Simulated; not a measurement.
# TiS, PBE: a self-consistent calculation at fixed positions

Program: an electronic-structure code (development build), plane waves with its own PAW datasets. The cell is a known structure type with other elements put in, then strained and with its atoms displaced. It was generated, and needn't be a real material.

## Input

Lengths are in Å, energies in eV and positions fractional. Keys for the starting density, mixing and convergence are left out.

```yaml
crystal:
  lattice:
    - [-0.112854, 2.646874, 2.654082]
    - [2.578309, -0.07407, 2.615298]
    - [2.517289, 2.547069, -0.013049]
  atoms:
    - { symbol: Ti, position: [0.050037, 0.008177, 0.965648] }
    - { symbol: S, position: [0.227434, 0.274571, 0.240419] }
kpoints:
  mp_grid: { grid: [6, 6, 6], shift: [0.5, 0.0, 0.5] }
magnetization:
  spin_polarized: false
scf:
  occupations: { method: fermi_dirac }
  lower_state_search: "off"
hamiltonian:
  pseudopotentials: { kind: paw }
  xc: pbe
basis:
  ecutwfc: 420
```

## Result

- Free energy: -3403.0403 eV per cell, -1701.5202 eV per atom (its zero depends on the PAW datasets)
- Energy extrapolated to zero smearing: -3402.9991 eV per cell
- Valence electrons: 18
- k-points at the start of the run: 108
- Spin: not polarised

Electrons near each atom are the smooth valence density's integral over a sphere (radii in Å: Ti 1.40, S 1.32). The spheres may overlap, only waves up to 11 Å⁻¹ are summed, and the values aren't ionic charges.

| Atom | Electrons |
|---|---|
| Ti 1 | 11.46 |
| S 2 | 5.87 |

Long-wave Fourier components of the smooth valence density, as its integral over the cell times exp(-iG·r), in electrons:

| h k l | d, Å | Re | Im |
|---|---|---|---|
| 1 0 0 | 3.129 | 7.62 | -5.17 |
| 0 1 0 | 3.069 | 7.01 | -3.10 |
| 0 0 1 | 2.974 | 7.23 | -1.04 |
| 1 1 1 | 2.954 | 6.99 | 1.48 |
| 1 1 0 | 2.641 | 4.03 | -2.38 |
| 1 0 1 | 2.630 | 4.48 | -1.09 |
| 0 1 1 | 2.600 | 4.38 | 1.27 |
| 1 -1 0 | 1.913 | 5.17 | -1.00 |
| 2 1 1 | 1.872 | 4.61 | -1.87 |
| 1 0 -1 | 1.871 | 4.49 | -2.20 |
| 0 1 -1 | 1.855 | 4.75 | -1.25 |
| 1 2 1 | 1.835 | 4.70 | -0.89 |
| 1 1 2 | 1.790 | 4.52 | 0.32 |
| 2 0 1 | 1.621 | 3.15 | -1.30 |

This state isn't known to be the ground state.
